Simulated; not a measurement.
# H2Th, r2SCAN: a self-consistent calculation at fixed positions

Program: an electronic-structure code (development build), plane waves with its own PAW datasets. The cell is a known structure type with other elements put in, then strained and with its atoms displaced. It was generated, and needn't be a real material.

## Input

Lengths are in Å, energies in eV and positions fractional. Keys for the starting density, mixing and convergence are left out.

```yaml
crystal:
  lattice:
    - [0.024162, 2.561022, 2.485281]
    - [3.005386, -0.207918, 2.717361]
    - [2.847655, 2.635371, -0.050187]
  atoms:
    - { symbol: H, position: [0.17126, 0.190596, 0.281836] }
    - { symbol: H, position: [0.684189, 0.828906, 0.747123] }
    - { symbol: Th, position: [0.91037, 0.078846, 0.055722] }
kpoints:
  mp_grid: { grid: [6, 5, 6], shift: [0.5, 0.0, 0.0] }
magnetization:
  spin_polarized: false
scf:
  occupations: { method: gaussian, width: 0.1863 }
  lower_state_search: "off"
hamiltonian:
  pseudopotentials: { kind: paw }
  xc: r2scan
basis:
  ecutwfc: 500
```

## Result

- Free energy: -13277.1258 eV per cell, -4425.7086 eV per atom (its zero depends on the PAW datasets)
- Energy extrapolated to zero smearing: -13277.1210 eV per cell
- Valence electrons: 14
- k-points at the start of the run: 90
- Spin: not polarised

Electrons near each atom are the smooth valence density's integral over a sphere (radii in Å: H 0.66, Th 1.40). The spheres may overlap, only waves up to 11 Å⁻¹ are summed, and the values aren't ionic charges.

| Atom | Electrons |
|---|---|
| H 1 | 0.81 |
| H 2 | 0.71 |
| Th 3 | 8.62 |

Long-wave Fourier components of the smooth valence density, as its integral over the cell times exp(-iG·r), in electrons:

| h k l | d, Å | Re | Im |
|---|---|---|---|
| 0 1 0 | 3.397 | 4.83 | -2.31 |
| 0 0 1 | 3.159 | 3.67 | -1.45 |
| 1 1 1 | 3.060 | 3.14 | -1.24 |
| 1 0 0 | 3.021 | 3.22 | 2.02 |
| 0 1 1 | 2.908 | 1.02 | -2.50 |
| 1 0 1 | 2.689 | 1.65 | 0.13 |
| 1 1 0 | 2.612 | 1.71 | -0.28 |
| 1 -1 0 | 2.017 | 1.38 | 1.43 |
| 1 2 1 | 2.006 | 1.46 | -0.54 |
| 0 1 -1 | 1.979 | 1.86 | -0.13 |
| 1 1 2 | 1.934 | 1.68 | -0.29 |
| 1 0 -1 | 1.886 | 1.29 | 1.08 |
| 0 2 1 | 1.797 | -0.47 | -0.35 |
| 2 1 1 | 1.784 | 1.04 | 0.70 |

This state isn't known to be the ground state.
